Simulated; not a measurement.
# Se2Hg2, a composed functional: a self-consistent calculation at fixed positions

Program: an electronic-structure code (development build), plane waves with its own PAW datasets. The cell is strained, with displaced atoms. It was generated, and needn't be a real material.

## Input

Lengths are in Å, energies in eV and positions fractional. Keys for the starting density, mixing and convergence are left out.

```yaml
crystal:
  lattice:
    - [-6.167296, 3.039242, 3.138361]
    - [3.059806, 0.01639, 3.074288]
    - [3.094214, 3.078392, -0.018018]
  atoms:
    - { symbol: Se, position: [0.121891, 0.371313, 0.392235] }
    - { symbol: Se, position: [0.624324, 0.868153, 0.84953] }
    - { symbol: Hg, position: [0.987105, 0.004847, 0.009291] }
    - { symbol: Hg, position: [0.498151, 0.49796, 0.494916] }
kpoints:
  mp_grid: { grid: [2, 3, 3], shift: [0, 0, 0] }
magnetization:
  spin_polarized: false
scf:
  occupations: { method: fermi_dirac, width: 0.0236 }
hamiltonian:
  pseudopotentials: { kind: paw }
  xc: { exchange: pbe, correlation: pbe, exx: { coeff: 0.402 } }
basis:
  ecutwfc: 420
```

## Result

The hybrid ran on the mesh above. Its free energy and density were then corrected to a 3×5×5 mesh, by adding the change that a PBE run showed between the two meshes.

- Free energy: -38572.0945 eV per cell, -9643.0236 eV per atom (its zero depends on the PAW datasets)
- Valence electrons: 72
- k-points at the start of the run: 10
- Spin: not polarised

Electrons near each atom are the smooth valence density's integral over a sphere (radii in Å: Se 1.40, Hg 1.40). The spheres may overlap, only waves up to 11 Å⁻¹ are summed, and the values aren't ionic charges.

| Atom | Electrons |
|---|---|
| Se 1 | 15.04 |
| Se 2 | 15.09 |
| Hg 3 | 18.55 |
| Hg 4 | 18.53 |

Long-wave Fourier components of the smooth valence density, as its integral over the cell times exp(-iG·r), in electrons:

| h k l | d, Å | Re | Im |
|---|---|---|---|
| 1 0 0 | 7.126 | 0.12 | 1.40 |
| 0 0 1 | 3.713 | -2.40 | 0.95 |
| 1 -1 -1 | 3.711 | 2.29 | 0.18 |
| 0 1 0 | 3.709 | -0.18 | -0.46 |
| 1 0 -1 | 3.581 | 28.5 | 25.6 |
| 2 0 0 | 3.563 | 28.6 | -21.5 |
| 0 1 1 | 3.553 | 26.7 | 23.1 |
| 1 -1 0 | 3.528 | 28.5 | 25.5 |
| 1 1 0 | 3.095 | 3.44 | -0.04 |
| 2 -1 -1 | 3.080 | 3.31 | 3.67 |
| 1 0 1 | 3.064 | 3.57 | 0.01 |
| 2 0 -1 | 2.853 | -2.49 | 4.95 |
| 1 1 1 | 2.826 | 2.15 | -2.62 |
| 2 -1 0 | 2.802 | -0.59 | 2.51 |

This state isn't known to be the ground state.
